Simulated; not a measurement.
# YPd3, r2SCAN: a self-consistent calculation at fixed positions

Program: an electronic-structure code (development build), plane waves with its own PAW datasets. The cell is strained, with displaced atoms. It was generated, and needn't be a real material.

## Input

Lengths are in Å, energies in eV and positions fractional. Keys for the starting density, mixing and convergence are left out.

```yaml
crystal:
  lattice:
    - [4.078888, -0.032952, -0.00263]
    - [-0.032952, 4.093775, 0.017872]
    - [-0.00263, 0.017872, 4.085133]
  atoms:
    - { symbol: "Y", position: [0.996077, 0.004301, 0.983291] }
    - { symbol: Pd, position: [0.009363, 0.536099, 0.498527] }
    - { symbol: Pd, position: [0.485223, 0.977591, 0.5054] }
    - { symbol: Pd, position: [0.476028, 0.527658, 0.02585] }
kpoints:
  mp_grid: { grid: [5, 5, 5], shift: [0.0, 0.0, 0.0] }
magnetization:
  spin_polarized: false
scf:
  occupations: { method: fermi_dirac }
  lower_state_search: "off"
hamiltonian:
  pseudopotentials: { kind: paw }
  xc: r2scan
basis:
  ecutwfc: 500
```

## Result

- Free energy: -24820.2471 eV per cell, -6205.0618 eV per atom (its zero depends on the PAW datasets)
- Energy extrapolated to zero smearing: -24820.2109 eV per cell
- Valence electrons: 65
- k-points at the start of the run: 63
- Spin: not polarised

Electrons near each atom are the smooth valence density's integral over a sphere (radii in Å: Y 1.40, Pd 1.40). The spheres may overlap, only waves up to 11 Å⁻¹ are summed, and the values aren't ionic charges.

| Atom | Electrons |
|---|---|
| Y 1 | 9.05 |
| Pd 2 | 17.43 |
| Pd 3 | 17.44 |
| Pd 4 | 17.42 |

Long-wave Fourier components of the smooth valence density, as its integral over the cell times exp(-iG·r), in electrons:

| h k l | d, Å | Re | Im |
|---|---|---|---|
| 0 1 0 | 4.093 | -6.69 | 7.44 |
| 0 0 1 | 4.085 | -7.35 | -1.18 |
| 1 0 0 | 4.079 | -6.94 | -4.10 |
| 1 -1 0 | 2.913 | -6.77 | 2.51 |
| 0 1 1 | 2.904 | -5.92 | 0.49 |
| 1 0 -1 | 2.888 | -5.85 | -1.70 |
| 1 0 1 | 2.885 | -6.36 | 1.99 |
| 0 1 -1 | 2.879 | -6.49 | -5.12 |
| 1 1 0 | 2.866 | -5.53 | 0.31 |
| 1 -1 -1 | 2.380 | 30.6 | 5.53 |
| 1 -1 1 | 2.364 | 31.2 | 2.98 |
| 1 1 1 | 2.352 | 30.7 | -2.01 |
| 1 1 -1 | 2.340 | 30.3 | 0.62 |
| 0 2 0 | 2.047 | 24.4 | -4.00 |

This state isn't known to be the ground state.
